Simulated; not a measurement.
# Cu6S8P2, r2SCAN +U: a self-consistent calculation at fixed positions

Program: an electronic-structure code (development build), plane waves with its own PAW datasets. The cell is strained, with displaced atoms. It was generated, and needn't be a real material.

## Input

Lengths are in Å, energies in eV and positions fractional. Keys for the starting density, mixing and convergence are left out.

```yaml
crystal:
  lattice:
    - [7.398513, 0.019585, 0.050107]
    - [0.017043, 6.55373, -0.03042]
    - [0.041873, -0.029213, 6.141674]
  atoms:
    - { symbol: Cu, position: [0.498416, 0.349802, 0.591399] }
    - { symbol: Cu, position: [0.004857, 0.660892, 0.079706] }
    - { symbol: Cu, position: [0.241839, 0.8119, 0.589138] }
    - { symbol: Cu, position: [0.255023, 0.175686, 0.076696] }
    - { symbol: Cu, position: [0.771893, 0.816786, 0.574848] }
    - { symbol: Cu, position: [0.745276, 0.18523, 0.06816] }
    - { symbol: S, position: [0.222968, 0.180635, 0.720819] }
    - { symbol: S, position: [0.26111, 0.832524, 0.181713] }
    - { symbol: S, position: [0.753587, 0.175671, 0.701937] }
    - { symbol: S, position: [0.722556, 0.843779, 0.200707] }
    - { symbol: S, position: [5.4e-05, 0.326649, 0.253502] }
    - { symbol: S, position: [0.493119, 0.679359, 0.729606] }
    - { symbol: S, position: [0.002558, 0.638782, 0.71685] }
    - { symbol: S, position: [0.508045, 0.370518, 0.214262] }
    - { symbol: P, position: [0.007254, 0.317516, 0.573378] }
    - { symbol: P, position: [0.500662, 0.681242, 0.084548] }
kpoints:
  mp_grid: { grid: [3, 3, 3], shift: [0.0, 0.0, 0.5] }
magnetization:
  spin_polarized: false
scf:
  occupations: { method: fermi_dirac }
  lower_state_search: "off"
hamiltonian:
  pseudopotentials: { kind: paw }
  xc: r2scan
  hubbard: { projectors: atomic, sites: [{ species: Cu, l: d, u_eff: 4.98 }] }
basis:
  ecutwfc: 500
```

## Result

- Free energy: -48555.2818 eV per cell, -3034.7051 eV per atom (its zero depends on the PAW datasets)
- Energy extrapolated to zero smearing: -48555.2816 eV per cell
- Valence electrons: 172
- k-points at the start of the run: 14
- Spin: not polarised

Electrons near each atom are the smooth valence density's integral over a sphere (radii in Å: Cu 1.40, S 1.32, P 1.39). The spheres may overlap, only waves up to 11 Å⁻¹ are summed, and the values aren't ionic charges.

| Atom | Electrons |
|---|---|
| Cu 1 | 18.65 |
| Cu 2 | 18.65 |
| Cu 3 | 18.64 |
| Cu 4 | 18.71 |
| Cu 5 | 18.60 |
| Cu 6 | 18.69 |
| S 7 | 5.58 |
| S 8 | 5.50 |
| S 9 | 5.43 |
| S 10 | 5.50 |
| S 11 | 5.64 |
| S 12 | 5.49 |
| S 13 | 5.50 |
| S 14 | 5.45 |
| P 15 | 5.25 |
| P 16 | 5.10 |

Eigenvalues of the Hubbard occupation matrices (for one spin):

- Cu 1 3d: 0.98 0.99 0.99 0.99 1.00
- Cu 2 3d: 0.98 0.99 0.99 0.99 1.00
- Cu 3 3d: 0.99 0.99 0.99 0.99 0.99
- Cu 4 3d: 0.98 0.99 0.99 0.99 0.99
- Cu 5 3d: 0.99 0.99 0.99 0.99 0.99
- Cu 6 3d: 0.99 0.99 0.99 0.99 0.99

Long-wave Fourier components of the smooth valence density, as the integral over the cell of the density times exp(-iG·r), in electrons:

| h k l | d, Å | Re | Im |
|---|---|---|---|
| 1 0 0 | 7.398 | 2.02 | -1.06 |
| 0 1 0 | 6.553 | 4.38 | 0.96 |
| 0 0 1 | 6.141 | 2.02 | 3.20 |
| 1 1 0 | 4.919 | 3.17 | 23.6 |
| 1 -1 0 | 4.893 | 0.11 | -23.0 |
| 1 0 1 | 4.757 | 19.0 | -12.0 |
| 1 0 -1 | 4.694 | 16.8 | 9.39 |
| 0 1 -1 | 4.502 | 14.0 | -21.7 |
| 0 1 1 | 4.460 | -8.83 | -23.7 |
| 1 -1 1 | 3.857 | -14.6 | 5.49 |
| 1 1 1 | 3.843 | -14.8 | 8.06 |
| 1 1 -1 | 3.835 | -10.4 | -11.4 |
| 1 -1 -1 | 3.797 | -17.3 | -8.17 |
| 2 0 0 | 3.699 | -26.1 | -0.03 |

This state isn't known to be the ground state.
